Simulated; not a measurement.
# Cs2Se6Ho2Zn2, PBE: a self-consistent calculation at fixed positions

Program: an electronic-structure code (development build), plane waves with its own PAW datasets. The cell is a known structure type with other elements put in, then strained and with its atoms displaced. It was generated, and needn't be a real material.

## Input

Lengths are in Å, energies in eV and positions fractional. Keys for the starting density, mixing and convergence are left out.

```yaml
crystal:
  lattice:
    - [4.140808, 0.010588, 0.02631]
    - [2.050186, -7.934977, 0.007205]
    - [-0.069436, -0.008223, -10.913338]
  atoms:
    - { symbol: Cs, position: [0.761496, 0.516728, 0.765095] }
    - { symbol: Cs, position: [0.264403, 0.49183, 0.281299] }
    - { symbol: Se, position: [0.39509, 0.259551, 0.953723] }
    - { symbol: Se, position: [0.60588, 0.760733, 0.43166] }
    - { symbol: Se, position: [0.60926, 0.774071, 0.046624] }
    - { symbol: Se, position: [0.357398, 0.248931, 0.56595] }
    - { symbol: Ho, position: [0.992518, 0.014017, 0.000235] }
    - { symbol: Ho, position: [0.920545, 0.007706, 0.503831] }
    - { symbol: Se, position: [0.037019, 0.859099, 0.75322] }
    - { symbol: Se, position: [0.904369, 0.152026, 0.250173] }
    - { symbol: Zn, position: [0.387492, 0.096203, 0.739402] }
    - { symbol: Zn, position: [0.549191, 0.935284, 0.231162] }
kpoints:
  mp_grid: { grid: [5, 3, 2], shift: [0.0, 0.5, 0.0] }
magnetization:
  spin_polarized: false
scf:
  occupations: { method: fermi_dirac }
  lower_state_search: "off"
hamiltonian:
  pseudopotentials: { kind: paw }
  xc: pbe
basis:
  ecutwfc: 420
```

## Result

- Free energy: -73442.7653 eV per cell, -6120.2304 eV per atom (its zero depends on the PAW datasets)
- Energy extrapolated to zero smearing: -73442.0414 eV per cell
- Valence electrons: 180
- k-points at the start of the run: 16
- Spin: not polarised

Electrons near each atom are the smooth valence density's integral over a sphere (radii in Å: Cs 1.40, Se 1.40, Ho 1.40, Zn 1.40). The spheres may overlap, only waves up to 11 Å⁻¹ are summed, and the values aren't ionic charges.

| Atom | Electrons |
|---|---|
| Cs 1 | 6.70 |
| Cs 2 | 6.70 |
| Se 3 | 14.97 |
| Se 4 | 15.03 |
| Se 5 | 15.05 |
| Se 6 | 15.15 |
| Ho 7 | 18.87 |
| Ho 8 | 18.86 |
| Se 9 | 14.98 |
| Se 10 | 15.02 |
| Zn 11 | 11.22 |
| Zn 12 | 11.19 |

Long-wave Fourier components of the smooth valence density, as its integral over the cell times exp(-iG·r), in electrons:

| h k l | d, Å | Re | Im |
|---|---|---|---|
| 0 0 1 | 10.913 | 1.50 | 0.38 |
| 0 1 0 | 7.940 | 64.0 | -4.97 |
| 0 1 1 | 6.425 | 8.19 | -0.60 |
| 0 1 -1 | 6.416 | -4.81 | 1.58 |
| 0 0 2 | 5.456 | 17.4 | -0.39 |
| 0 1 2 | 4.500 | 6.27 | -8.35 |
| 0 1 -2 | 4.494 | 17.4 | 7.01 |
| 1 0 0 | 4.012 | -1.72 | 7.55 |
| 1 1 0 | 4.002 | -2.67 | 8.21 |
| 0 2 0 | 3.970 | -6.49 | 0.56 |
| 1 0 -1 | 3.781 | -22.6 | -8.09 |
| 1 1 -1 | 3.772 | 17.8 | -3.04 |
| 1 0 1 | 3.750 | 20.6 | 2.86 |
| 1 1 1 | 3.743 | -13.6 | -7.48 |

This state isn't known to be the ground state.
